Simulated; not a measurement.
# CaSnB2O6, PBE: a self-consistent calculation at fixed positions

Program: an electronic-structure code (development build), plane waves with its own PAW datasets. The cell is strained, with displaced atoms. It was generated, and needn't be a real material.

## Input

Lengths are in Å, energies in eV and positions fractional. Keys for the starting density, mixing and convergence are left out.

```yaml
crystal:
  lattice:
    - [2.368397, 4.171717, 0.065795]
    - [-2.525314, 4.262313, -0.102609]
    - [-2.287202, 1.427516, 5.381249]
  atoms:
    - { symbol: Ca, position: [0.985374, 0.005029, 0.996263] }
    - { symbol: Sn, position: [0.502958, 0.997181, 0.49975] }
    - { symbol: B, position: [0.241244, 0.526154, 0.72627] }
    - { symbol: B, position: [0.75771, 0.476581, 0.278466] }
    - { symbol: O, position: [0.517848, 0.204159, 0.727684] }
    - { symbol: O, position: [0.271469, 0.772178, 0.727712] }
    - { symbol: O, position: [0.932072, 0.552085, 0.73905] }
    - { symbol: O, position: [0.487158, 0.784863, 0.269491] }
    - { symbol: O, position: [0.723708, 0.215118, 0.270697] }
    - { symbol: O, position: [0.06507, 0.434558, 0.286333] }
kpoints:
  mp_grid: { grid: [5, 5, 4], shift: [0.0, 0.0, 0.0] }
magnetization:
  spin_polarized: false
scf:
  occupations: { method: fermi_dirac }
  lower_state_search: "off"
hamiltonian:
  pseudopotentials: { kind: paw }
  xc: pbe
basis:
  ecutwfc: 420
```

## Result

- Free energy: -11566.2747 eV per cell, -1156.6275 eV per atom (its zero depends on the PAW datasets)
- Energy extrapolated to zero smearing: -11566.2747 eV per cell
- Valence electrons: 66
- k-points at the start of the run: 51
- Spin: not polarised

Electrons near each atom are the smooth valence density's integral over a sphere (radii in Å: Ca 1.40, Sn 1.40, B 1.15, O 0.95). The spheres may overlap, only waves up to 11 Å⁻¹ are summed, and the values aren't ionic charges.

| Atom | Electrons |
|---|---|
| Ca 1 | 8.50 |
| Sn 2 | 12.68 |
| B 3 | 5.09 |
| B 4 | 5.04 |
| O 5 | 5.84 |
| O 6 | 5.97 |
| O 7 | 5.84 |
| O 8 | 5.86 |
| O 9 | 5.91 |
| O 10 | 5.88 |

Long-wave Fourier components of the smooth valence density, as the integral over the cell of the density times exp(-iG·r), in electrons:

| h k l | d, Å | Re | Im |
|---|---|---|---|
| 0 0 1 | 5.462 | -8.66 | 0.30 |
| 0 1 1 | 4.091 | -5.91 | -0.21 |
| 1 1 0 | 4.089 | -4.77 | 0.42 |
| 1 0 0 | 4.085 | -5.14 | 1.06 |
| 0 1 0 | 3.906 | 8.01 | -0.26 |
| 1 1 1 | 3.738 | 7.09 | 0.40 |
| 1 0 -1 | 3.630 | 8.04 | 0.29 |
| 1 0 1 | 3.002 | 20.3 | 1.01 |
| 1 1 -1 | 2.947 | 21.4 | 0.21 |
| 0 1 2 | 2.874 | 20.4 | -1.06 |
| 0 0 2 | 2.731 | -13.8 | 1.39 |
| 0 1 -1 | 2.688 | 2.24 | 0.17 |
| 1 1 2 | 2.579 | 1.01 | -0.76 |
| 1 0 -2 | 2.508 | 1.25 | -1.16 |

This state isn't known to be the ground state.
